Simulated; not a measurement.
# Al2ZnTe4Sn, a composed functional: a self-consistent calculation at fixed positions

Program: an electronic-structure code (development build), plane waves with its own PAW datasets. The cell is a crystal's, with a point defect. It was generated, and needn't be a real material.

## Input

Lengths are in Å, energies in eV and positions fractional. Keys for the starting density, mixing and convergence are left out.

```yaml
crystal:
  lattice:
    - [-0.146298, 6.407799, 0.001696]
    - [6.410824, -0.146298, 0.058555]
    - [3.07263, 3.129024, -6.253884]
  atoms:
    - { symbol: Al, position: [0.423927, 0.506125, 0.996785] }
    - { symbol: Zn, position: [0.054221, 0.001842, 0.005182] }
    - { symbol: Al, position: [0.718521, 0.221814, 0.534179] }
    - { symbol: Te, position: [0.349648, 0.380829, 0.742109] }
    - { symbol: Te, position: [0.649991, 0.15505, 0.212615] }
    - { symbol: Te, position: [0.880817, 0.855935, 0.751615] }
    - { symbol: Te, position: [0.116892, 0.665526, 0.200665] }
    - { symbol: Sn, position: [0.86436, 0.465679, 0.76167] }
kpoints:
  mp_grid: { grid: [3, 3, 3], shift: [0.0, 0.0, 0.5] }
magnetization:
  spin_polarized: false
scf:
  occupations: { method: fermi_dirac }
  lower_state_search: "off"
hamiltonian:
  pseudopotentials: { kind: paw }
  xc: { exchange: { slater: 0.83, rpw86: 0.17 }, correlation: pbesol }
basis:
  ecutwfc: 420
```

## Result

- Free energy: -37425.0918 eV per cell, -4678.1365 eV per atom (its zero depends on the PAW datasets)
- Energy extrapolated to zero smearing: -37425.0262 eV per cell
- Valence electrons: 96
- k-points at the start of the run: 14
- Spin: not polarised

Electrons near each atom are the smooth valence density's integral over a sphere (radii in Å: Al 1.40, Zn 1.40, Te 1.40, Sn 1.40). The spheres may overlap, only waves up to 11 Å⁻¹ are summed, and the values aren't ionic charges.

| Atom | Electrons |
|---|---|
| Al 1 | 2.05 |
| Zn 2 | 11.48 |
| Al 3 | 1.80 |
| Te 4 | 14.21 |
| Te 5 | 14.06 |
| Te 6 | 14.21 |
| Te 7 | 14.28 |
| Sn 8 | 12.40 |

Long-wave Fourier components of the smooth valence density, as its integral over the cell times exp(-iG·r), in electrons:

| h k l | d, Å | Re | Im |
|---|---|---|---|
| 0 0 1 | 6.283 | 18.7 | 13.0 |
| 0 1 0 | 5.750 | -3.10 | -2.41 |
| 1 0 0 | 5.708 | 19.8 | 6.33 |
| 1 0 1 | 5.702 | 5.47 | 2.40 |
| 0 1 1 | 5.664 | 9.60 | -11.1 |
| 1 -1 0 | 4.635 | 0.73 | -12.7 |
| 1 1 1 | 4.428 | 17.9 | -12.1 |
| 1 -1 1 | 3.753 | 5.36 | 30.4 |
| 1 -1 -1 | 3.708 | 2.07 | -38.6 |
| 1 1 0 | 3.643 | 9.40 | 31.7 |
| 1 1 2 | 3.596 | 24.3 | -37.8 |
| 0 1 -1 | 3.536 | 6.34 | 12.9 |
| 1 0 -1 | 3.507 | 14.0 | -9.06 |
| 1 0 2 | 3.503 | -2.69 | -10.8 |

This state isn't known to be the ground state.
